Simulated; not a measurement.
# Sn2Al2Lu, a composed functional: a self-consistent calculation at fixed positions

Program: an electronic-structure code (development build), plane waves with its own PAW datasets. The cell is a known structure type with other elements put in, then strained and with its atoms displaced. It was generated, and needn't be a real material.

## Input

Lengths are in Å, energies in eV and positions fractional. Keys for the starting density, mixing and convergence are left out.

```yaml
crystal:
  lattice:
    - [2.255535, 3.990313, 0.016125]
    - [-2.251696, 3.988097, -0.027364]
    - [0.069599, -0.010385, 6.994406]
  atoms:
    - { symbol: Sn, position: [0.333812, 0.294057, 0.24957] }
    - { symbol: Sn, position: [0.736531, 0.666466, 0.719667] }
    - { symbol: Al, position: [0.360734, 0.270434, 0.679722] }
    - { symbol: Al, position: [0.759889, 0.695694, 0.384786] }
    - { symbol: Lu, position: [0.987179, 0.037479, 0.995878] }
kpoints:
  mp_grid: { grid: [5, 5, 3], shift: [0.0, 0.5, 0.0] }
magnetization:
  spin_polarized: false
scf:
  occupations: { method: fermi_dirac }
  lower_state_search: "off"
hamiltonian:
  pseudopotentials: { kind: paw }
  xc:
    exchange: { pbe: { weight: 1.0, kappa: 0.595, mu: 0.2328 } }
    correlation: pbe
basis:
  ecutwfc: 420
```

## Result

- Free energy: -27873.0955 eV per cell, -5574.6191 eV per atom (its zero depends on the PAW datasets)
- Energy extrapolated to zero smearing: -27873.0634 eV per cell
- Valence electrons: 59
- k-points at the start of the run: 38
- Spin: not polarised

Electrons near each atom are the smooth valence density's integral over a sphere (radii in Å: Sn 1.40, Al 1.40, Lu 1.40). The spheres may overlap, only waves up to 11 Å⁻¹ are summed, and the values aren't ionic charges.

| Atom | Electrons |
|---|---|
| Sn 1 | 12.49 |
| Sn 2 | 12.70 |
| Al 3 | 2.17 |
| Al 4 | 2.26 |
| Lu 5 | 22.75 |

Long-wave Fourier components of the smooth valence density, as its integral over the cell times exp(-iG·r), in electrons:

| h k l | d, Å | Re | Im |
|---|---|---|---|
| 0 0 1 | 6.993 | 17.9 | 0.89 |
| 1 1 0 | 3.989 | 2.26 | -1.04 |
| 1 0 0 | 3.926 | 13.0 | 3.15 |
| 0 1 0 | 3.922 | 10.8 | -5.61 |
| 0 0 2 | 3.497 | 0.23 | -2.36 |
| 1 1 -1 | 3.469 | 9.32 | -1.36 |
| 1 1 1 | 3.461 | 31.6 | -2.44 |
| 0 1 -1 | 3.448 | 34.3 | -4.67 |
| 1 0 1 | 3.446 | 2.77 | 3.23 |
| 1 0 -1 | 3.401 | 34.2 | -4.37 |
| 0 1 1 | 3.394 | 3.70 | -7.47 |
| 0 1 -2 | 2.634 | 18.4 | -4.44 |
| 1 1 -2 | 2.633 | 27.4 | -6.88 |
| 1 0 2 | 2.632 | 22.2 | 2.20 |

This state isn't known to be the ground state.
